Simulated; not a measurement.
# Tb2CoO4, PBE +U: a self-consistent calculation at fixed positions

Program: an electronic-structure code (development build), plane waves with its own PAW datasets. The cell is a known structure type with other elements put in, at an estimated volume. It was generated, and needn't be a real material.

## Input

Lengths are in Å, energies in eV and positions fractional. Keys for the starting density, mixing and convergence are left out.

```yaml
crystal:
  lattice:
    - [0.0, 3.68696461, 0.0]
    - [3.68696461, 0.0, 0.0]
    - [1.84348231, 1.84348231, -6.04905974]
  atoms:
    - { symbol: Tb, position: [0.3538, 0.3538, 0.2924], spin: 6.0 }
    - { symbol: Tb, position: [0.6462, 0.6462, 0.7076], spin: 6.0 }
    - { symbol: Co, position: [0.0, 0.0, 0.0], spin: 3.0 }
    - { symbol: O, position: [0.5, 0.0, 0.0] }
    - { symbol: O, position: [0.0, 0.5, 0.0] }
    - { symbol: O, position: [0.163, 0.163, 0.674] }
    - { symbol: O, position: [0.837, 0.837, 0.326] }
kpoints:
  mp_grid: { grid: [5, 5, 3], shift: [0.5, 0.5, 0.0] }
magnetization:
  spin_polarized: true
scf:
  occupations: { method: fermi_dirac }
hamiltonian:
  pseudopotentials: { kind: paw }
  xc: pbe
  hubbard:
    projectors: all-electron-ortho-atomic
    sites:
      - { species: Co, l: d, u: 5.27, j: 0.86 }
      - { species: Tb, l: f, u: 7.28, j: 0.45 }
basis:
  ecutwfc: 420
```

## Result

- Free energy: -27287.3058 eV per cell, -3898.1865 eV per atom (its zero depends on the PAW datasets)
- Energy extrapolated to zero smearing: -27287.2923 eV per cell
- Valence electrons: 79
- k-points at the start of the run: 38 (the crystal's symmetry wasn't imposed)
- Spin: collinear
- Total spin moment of the cell: about 12.9 μB

Electrons near each atom are the smooth valence density's integral over a sphere (radii in Å: Tb 1.40, Co 1.39, O 0.95). The spheres may overlap, only waves up to 11 Å⁻¹ are summed, and the values aren't ionic charges. The spin moments are the program's own, from other spheres that don't overlap.

| Atom | Electrons | Spin moment, μB |
|---|---|---|
| Tb 1 | 16.66 | 5.92 |
| Tb 2 | 16.66 | 5.92 |
| Co 3 | 18.42 | 0.80 |
| O 4 | 5.80 | -0.04 |
| O 5 | 5.80 | -0.04 |
| O 6 | 5.68 | -0.02 |
| O 7 | 5.68 | -0.02 |

Long-wave Fourier components of the smooth valence density, as its integral over the cell times exp(-iG·r), in electrons:

| h k l | d, Å | Re | Im |
|---|---|---|---|
| 0 0 1 | 6.049 | 13.2 | 0.00 |
| 0 1 1 | 3.527 | 3.00 | 0.00 |
| 1 0 1 | 3.527 | 3.00 | 0.00 |
| 0 1 0 | 3.527 | 3.00 | 0.00 |
| 1 0 0 | 3.527 | 3.00 | 0.00 |
| 0 0 2 | 3.025 | -3.40 | 0.00 |
| 0 1 2 | 2.721 | 23.1 | 0.00 |
| 1 0 2 | 2.721 | 23.1 | 0.00 |
| 0 1 -1 | 2.721 | 23.1 | 0.00 |
| 1 0 -1 | 2.721 | 23.1 | 0.00 |
| 1 1 1 | 2.607 | 32.1 | 0.00 |
| 1 -1 0 | 2.607 | 32.1 | 0.00 |
| 1 1 2 | 2.394 | -5.02 | 0.01 |
| 1 -1 1 | 2.394 | -5.01 | -0.01 |

This state isn't known to be the ground state. An open f shell has many self-consistent states, and a run often ends in a higher one.
